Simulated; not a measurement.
# O4S3Co3Sn2, a composed functional: a self-consistent calculation at fixed positions

Program: an electronic-structure code (development build), plane waves with its own PAW datasets. The cell is a stack of two films. It was generated, and needn't be a real material.

## Input

Lengths are in Å, energies in eV and positions fractional. Keys for the starting density, mixing and convergence are left out.

```yaml
crystal:
  lattice:
    - [5.277969, -0.000775, -0.022251]
    - [2.639653, -4.548871, -0.012219]
    - [-0.041097, 0.002333, 9.699786]
  atoms:
    - { symbol: O, position: [0.26897, 0.721523, 0.120539] }
    - { symbol: O, position: [0.271998, 0.240174, 0.119345] }
    - { symbol: O, position: [0.451564, 0.898502, 0.320405] }
    - { symbol: O, position: [0.802654, 0.713192, 0.123686] }
    - { symbol: S, position: [0.12059, 0.55743, 0.076449] }
    - { symbol: Co, position: [0.729379, 0.437921, 0.728995] }
    - { symbol: Co, position: [0.717057, 0.937405, 0.73026] }
    - { symbol: Co, position: [0.214252, 0.454979, 0.728592] }
    - { symbol: S, position: [0.878509, 0.608439, 0.896515] }
    - { symbol: S, position: [0.551976, 0.278096, 0.562696] }
    - { symbol: Sn, position: [0.218626, 0.955609, 0.729984] }
    - { symbol: Sn, position: [0.880593, 0.613266, 0.487543] }
kpoints:
  mp_grid: { grid: [4, 4, 2], shift: [0.0, 0.5, 0.5] }
magnetization:
  spin_polarized: false
scf:
  occupations: { method: fermi_dirac }
  lower_state_search: "off"
hamiltonian:
  pseudopotentials: { kind: paw }
  xc:
    exchange: { pbe: { weight: 1.0, kappa: 0.825, mu: 0.1614 } }
    correlation: lyp
basis:
  ecutwfc: 420
```

## Result

- Free energy: -32173.2375 eV per cell, -2681.1031 eV per atom (its zero depends on the PAW datasets)
- Energy extrapolated to zero smearing: -32173.0567 eV per cell
- Valence electrons: 121
- k-points at the start of the run: 16
- Spin: not polarised

Electrons near each atom are the smooth valence density's integral over a sphere (radii in Å: O 0.95, S 1.32, Co 1.39, Sn 1.40). The spheres may overlap, only waves up to 11 Å⁻¹ are summed, and the values aren't ionic charges.

| Atom | Electrons |
|---|---|
| O 1 | 5.77 |
| O 2 | 5.76 |
| O 3 | 5.19 |
| O 4 | 5.74 |
| S 5 | 8.68 |
| Co 6 | 17.03 |
| Co 7 | 16.99 |
| Co 8 | 16.96 |
| S 9 | 5.67 |
| S 10 | 5.40 |
| Sn 11 | 12.32 |
| Sn 12 | 11.97 |

Long-wave Fourier components of the smooth valence density, as its integral over the cell times exp(-iG·r), in electrons:

| h k l | d, Å | Re | Im |
|---|---|---|---|
| 0 0 1 | 9.700 | -6.65 | 46.1 |
| 0 0 2 | 4.850 | -39.6 | -27.0 |
| 1 1 0 | 4.566 | -26.0 | 6.12 |
| 1 0 0 | 4.565 | 5.15 | 6.00 |
| 0 1 0 | 4.548 | -17.0 | 13.7 |
| 1 1 -1 | 4.143 | 7.62 | -0.66 |
| 1 0 -1 | 4.141 | 14.7 | -15.0 |
| 1 1 1 | 4.119 | -3.48 | 4.87 |
| 0 1 -1 | 4.119 | -7.65 | 8.78 |
| 1 0 1 | 4.119 | -9.26 | -8.61 |
| 0 1 1 | 4.117 | 9.12 | -4.33 |
| 1 1 -2 | 3.337 | -13.4 | 3.18 |
| 1 0 -2 | 3.336 | 14.9 | 2.43 |
| 0 1 -2 | 3.318 | -5.25 | -1.20 |

This state isn't known to be the ground state.
